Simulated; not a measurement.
# Mn2Re4S8, PBE: a self-consistent calculation at fixed positions

Program: an electronic-structure code (development build), plane waves with its own PAW datasets. The cell is a known structure type with other elements put in, then strained and with its atoms displaced. It was generated, and needn't be a real material.

## Input

Lengths are in Å, energies in eV and positions fractional. Keys for the starting density, mixing and convergence are left out.

```yaml
crystal:
  lattice:
    - [-0.027497, 5.006523, 4.983312]
    - [4.97259, -0.011409, 4.967225]
    - [4.99588, 5.013725, -0.0347]
  atoms:
    - { symbol: Mn, position: [0.98607, 0.988639, 0.030432] }
    - { symbol: Mn, position: [0.263082, 0.254215, 0.261509] }
    - { symbol: Re, position: [0.607089, 0.643409, 0.609837] }
    - { symbol: Re, position: [0.114809, 0.646292, 0.61633] }
    - { symbol: Re, position: [0.601961, 0.644631, 0.115233] }
    - { symbol: Re, position: [0.62845, 0.128456, 0.60653] }
    - { symbol: S, position: [0.369368, 0.387283, 0.406604] }
    - { symbol: S, position: [0.41002, 0.831292, 0.875947] }
    - { symbol: S, position: [0.364081, 0.362896, 0.904454] }
    - { symbol: S, position: [0.863752, 0.41369, 0.878527] }
    - { symbol: S, position: [0.881072, 0.379264, 0.389527] }
    - { symbol: S, position: [0.906396, 0.842835, 0.824847] }
    - { symbol: S, position: [0.387603, 0.860787, 0.344802] }
    - { symbol: S, position: [0.875697, 0.880028, 0.394537] }
kpoints:
  mp_grid: { grid: [3, 3, 3], shift: [0.5, 0.5, 0.0] }
magnetization:
  spin_polarized: false
scf:
  occupations: { method: fermi_dirac }
  lower_state_search: "off"
hamiltonian:
  pseudopotentials: { kind: paw }
  xc: pbe
basis:
  ecutwfc: 420
```

## Result

- Free energy: -58483.5044 eV per cell, -4177.3932 eV per atom (its zero depends on the PAW datasets)
- Energy extrapolated to zero smearing: -58483.1846 eV per cell
- Valence electrons: 138
- k-points at the start of the run: 14
- Spin: not polarised

Electrons near each atom are the smooth valence density's integral over a sphere (radii in Å: Mn 1.40, Re 1.40, S 1.32). The spheres may overlap, only waves up to 11 Å⁻¹ are summed, and the values aren't ionic charges.

| Atom | Electrons |
|---|---|
| Mn 1 | 14.48 |
| Mn 2 | 15.03 |
| Re 3 | 13.60 |
| Re 4 | 14.19 |
| Re 5 | 13.98 |
| Re 6 | 13.66 |
| S 7 | 5.75 |
| S 8 | 5.76 |
| S 9 | 5.46 |
| S 10 | 5.52 |
| S 11 | 5.47 |
| S 12 | 5.90 |
| S 13 | 5.73 |
| S 14 | 5.82 |

Long-wave Fourier components of the smooth valence density, as its integral over the cell times exp(-iG·r), in electrons:

| h k l | d, Å | Re | Im |
|---|---|---|---|
| 0 0 1 | 5.801 | -8.35 | 0.92 |
| 1 0 0 | 5.790 | -6.90 | 3.98 |
| 0 1 0 | 5.765 | -4.22 | 10.7 |
| 1 1 1 | 5.747 | -4.33 | -8.34 |
| 1 0 1 | 5.016 | -3.41 | 0.72 |
| 0 1 1 | 4.998 | -4.40 | -0.86 |
| 1 1 0 | 4.992 | 0.37 | 3.42 |
| 1 0 -1 | 3.550 | 21.8 | -1.20 |
| 0 1 -1 | 3.545 | 22.2 | 3.83 |
| 1 -1 0 | 3.542 | 22.6 | 2.67 |
| 1 1 2 | 3.539 | 22.9 | -5.40 |
| 2 1 1 | 3.532 | 22.3 | -1.06 |
| 1 2 1 | 3.514 | 23.0 | -4.23 |
| 1 0 2 | 3.027 | 18.7 | 20.8 |

This state isn't known to be the ground state.
